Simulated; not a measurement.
# Be2Lu2P2, PBE: a self-consistent calculation at fixed positions

Program: an electronic-structure code (development build), plane waves with its own PAW datasets. The cell is a known structure type with other elements put in, then strained and with its atoms displaced. It was generated, and needn't be a real material.

## Input

Lengths are in Å, energies in eV and positions fractional. Keys for the starting density, mixing and convergence are left out.

```yaml
crystal:
  lattice:
    - [3.85928, 0.027721, 0.005515]
    - [0.027721, 3.918678, -0.030461]
    - [0.009198, -0.050799, 6.606452]
  atoms:
    - { symbol: Be, position: [0.945123, 0.99985, 0.042816] }
    - { symbol: Be, position: [0.562197, 0.46516, 0.972596] }
    - { symbol: Lu, position: [0.460372, 0.016422, 0.619954] }
    - { symbol: Lu, position: [0.044653, 0.485186, 0.338222] }
    - { symbol: P, position: [0.450123, 0.920091, 0.187933] }
    - { symbol: P, position: [0.993103, 0.519803, 0.707935] }
kpoints:
  mp_grid: { grid: [5, 5, 3], shift: [0.0, 0.0, 0.5] }
magnetization:
  spin_polarized: false
scf:
  occupations: { method: fermi_dirac }
  lower_state_search: "off"
hamiltonian:
  pseudopotentials: { kind: paw }
  xc: pbe
basis:
  ecutwfc: 420
```

## Result

- Free energy: -31163.7547 eV per cell, -5193.9591 eV per atom (its zero depends on the PAW datasets)
- Energy extrapolated to zero smearing: -31163.7126 eV per cell
- Valence electrons: 64
- k-points at the start of the run: 38
- Spin: not polarised

Electrons near each atom are the smooth valence density's integral over a sphere (radii in Å: Be 1.31, Lu 1.40, P 1.39). The spheres may overlap, only waves up to 11 Å⁻¹ are summed, and the values aren't ionic charges.

| Atom | Electrons |
|---|---|
| Be 1 | 1.96 |
| Be 2 | 1.73 |
| Lu 3 | 23.00 |
| Lu 4 | 23.20 |
| P 5 | 4.79 |
| P 6 | 4.68 |

Long-wave Fourier components of the smooth valence density, as its integral over the cell times exp(-iG·r), in electrons:

| h k l | d, Å | Re | Im |
|---|---|---|---|
| 0 0 1 | 6.606 | -25.1 | -3.77 |
| 0 1 0 | 3.918 | -0.44 | -2.37 |
| 1 0 0 | 3.859 | 0.14 | -10.3 |
| 0 1 -1 | 3.393 | -2.94 | -21.3 |
| 0 1 1 | 3.347 | -1.69 | 26.0 |
| 1 0 1 | 3.336 | 0.36 | -17.0 |
| 1 0 -1 | 3.328 | 4.25 | 29.4 |
| 0 0 2 | 3.303 | -8.98 | -4.70 |
| 1 1 0 | 2.769 | -33.9 | -0.23 |
| 1 -1 0 | 2.730 | -32.4 | 0.32 |
| 1 1 -1 | 2.562 | 16.6 | -2.20 |
| 1 1 1 | 2.546 | 22.8 | 1.83 |
| 0 1 -2 | 2.545 | 7.86 | 29.4 |
| 1 -1 1 | 2.534 | 27.2 | 3.26 |

This state isn't known to be the ground state.
